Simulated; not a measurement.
# O2H2Li2, PBE: a self-consistent calculation at fixed positions

Program: an electronic-structure code (development build), plane waves with its own PAW datasets. The cell matches entry 9008958 of the Crystallography Open Database, at 0.980 times its volume per atom.

## Input

Lengths are in Å, energies in eV and positions fractional. Keys for the starting density, mixing and convergence are left out.

```yaml
crystal:
  lattice:
    - [3.522529, 0.0, 0.0]
    - [0.0, 3.522529, 0.0]
    - [0.0, 0.0, 4.305313]
  atoms:
    - { symbol: O, position: [0.0, 0.5, 0.1941] }
    - { symbol: O, position: [0.5, 0.0, 0.8059] }
    - { symbol: H, position: [0.0, 0.5, 0.4072] }
    - { symbol: H, position: [0.5, 0.0, 0.5928] }
    - { symbol: Li, position: [0.0, 0.0, 0.0] }
    - { symbol: Li, position: [0.5, 0.5, 0.0] }
kpoints:
  mp_grid: { grid: [5, 5, 4], shift: [0.5, 0.5, 0.0] }
magnetization:
  spin_polarized: false
scf:
  occupations: { method: fermi_dirac }
  lower_state_search: "off"
hamiltonian:
  pseudopotentials: { kind: paw }
  xc: pbe
basis:
  ecutwfc: 420
```

## Result

- Free energy: -1580.2375 eV per cell, -263.3729 eV per atom (its zero depends on the PAW datasets)
- Energy extrapolated to zero smearing: -1580.2375 eV per cell
- Valence electrons: 20
- k-points at the start of the run: 18
- Spin: not polarised

Electrons near each atom are the smooth valence density's integral over a sphere (radii in Å: O 0.95, H 0.66, Li 1.40). The spheres may overlap, only waves up to 11 Å⁻¹ are summed, and the values aren't ionic charges.

| Atom | Electrons |
|---|---|
| O 1 | 5.93 |
| O 2 | 5.93 |
| H 3 | 1.20 |
| H 4 | 1.20 |
| Li 5 | 3.81 |
| Li 6 | 3.81 |

Long-wave Fourier components of the smooth valence density, as its integral over the cell times exp(-iG·r), in electrons:

| h k l | d, Å | Re | Im |
|---|---|---|---|
| 0 0 1 | 4.305 | 7.12 | 0.00 |
| 0 1 1 | 2.726 | 0.00 | 8.67 |
| 0 1 -1 | 2.726 | 0.00 | -8.67 |
| 1 0 1 | 2.726 | 0.00 | -8.67 |
| 1 0 -1 | 2.726 | 0.00 | 8.67 |
| 1 1 0 | 2.491 | -5.27 | 0.00 |
| 1 -1 0 | 2.491 | -5.27 | 0.00 |
| 1 1 1 | 2.156 | 1.46 | 0.00 |
| 1 1 -1 | 2.156 | 1.46 | 0.00 |
| 1 -1 1 | 2.156 | 1.46 | 0.00 |
| 1 -1 -1 | 2.156 | 1.46 | 0.00 |
| 0 0 2 | 2.153 | -1.78 | 0.00 |
| 0 1 2 | 1.837 | 0.00 | 2.93 |
| 0 1 -2 | 1.837 | 0.00 | -2.93 |

This state isn't known to be the ground state.
